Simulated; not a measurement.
# YEu3, PBE +U: a self-consistent calculation at fixed positions

Program: an electronic-structure code (development build), plane waves with its own PAW datasets. The cell is a known structure type with other elements put in, then strained and with its atoms displaced. It was generated, and needn't be a real material.

## Input

Lengths are in Å, energies in eV and positions fractional. Keys for the starting density, mixing and convergence are left out.

```yaml
crystal:
  lattice:
    - [4.858174, -0.011915, 0.069394]
    - [-0.011915, 4.741229, 0.064683]
    - [0.069394, 0.064683, 5.067955]
  atoms:
    - { symbol: "Y", position: [0.971853, 0.956979, 0.985344] }
    - { symbol: Eu, position: [0.95785, 0.493268, 0.492202] }
    - { symbol: Eu, position: [0.486089, 0.979274, 0.509365] }
    - { symbol: Eu, position: [0.47837, 0.555526, 0.029878] }
kpoints:
  mp_grid: { grid: [4, 4, 4], shift: [0.0, 0.0, 0.5] }
magnetization:
  spin_polarized: true
scf:
  occupations: { method: fermi_dirac }
hamiltonian:
  pseudopotentials: { kind: paw }
  xc: pbe
  hubbard:
    projectors: all-electron-ortho-atomic
    sites: [{ species: Eu, l: f, u_eff: 5.72 }]
basis:
  ecutwfc: 420
```

## Result

- Free energy: -30145.1029 eV per cell, -7536.2757 eV per atom (its zero depends on the PAW datasets)
- Energy extrapolated to zero smearing: -30145.0260 eV per cell
- Valence electrons: 62
- k-points at the start of the run: 32
- Spin: collinear
- Total spin moment of the cell: about 22.8 μB

Electrons near each atom are the smooth valence density's integral over a sphere (radii in Å: Y 1.40, Eu 1.40). The spheres may overlap, only waves up to 11 Å⁻¹ are summed, and the values aren't ionic charges. The spin moments are the program's own, from other spheres that don't overlap.

| Atom | Electrons | Spin moment, μB |
|---|---|---|
| Y 1 | 9.01 | 0.21 |
| Eu 2 | 15.04 | 7.09 |
| Eu 3 | 15.05 | 7.08 |
| Eu 4 | 15.08 | 7.04 |

Long-wave Fourier components of the smooth valence density, as its integral over the cell times exp(-iG·r), in electrons:

| h k l | d, Å | Re | Im |
|---|---|---|---|
| 0 0 1 | 5.065 | -5.62 | -1.65 |
| 1 0 0 | 4.857 | -5.78 | 1.93 |
| 0 1 0 | 4.740 | -4.93 | 7.77 |
| 1 0 1 | 3.556 | -4.60 | -0.90 |
| 0 1 1 | 3.508 | -3.77 | 7.97 |
| 1 0 -1 | 3.457 | -4.21 | -3.68 |
| 0 1 -1 | 3.416 | -4.63 | 0.69 |
| 1 -1 0 | 3.402 | -5.85 | 2.53 |
| 1 1 0 | 3.383 | -4.94 | -5.25 |
| 1 1 1 | 2.865 | 30.8 | 3.62 |
| 1 -1 1 | 2.825 | 31.7 | 4.22 |
| 1 -1 -1 | 2.823 | 30.2 | 6.59 |
| 1 1 -1 | 2.764 | 30.9 | 6.19 |
| 0 0 2 | 2.533 | 28.3 | -2.43 |

This state isn't known to be the ground state.
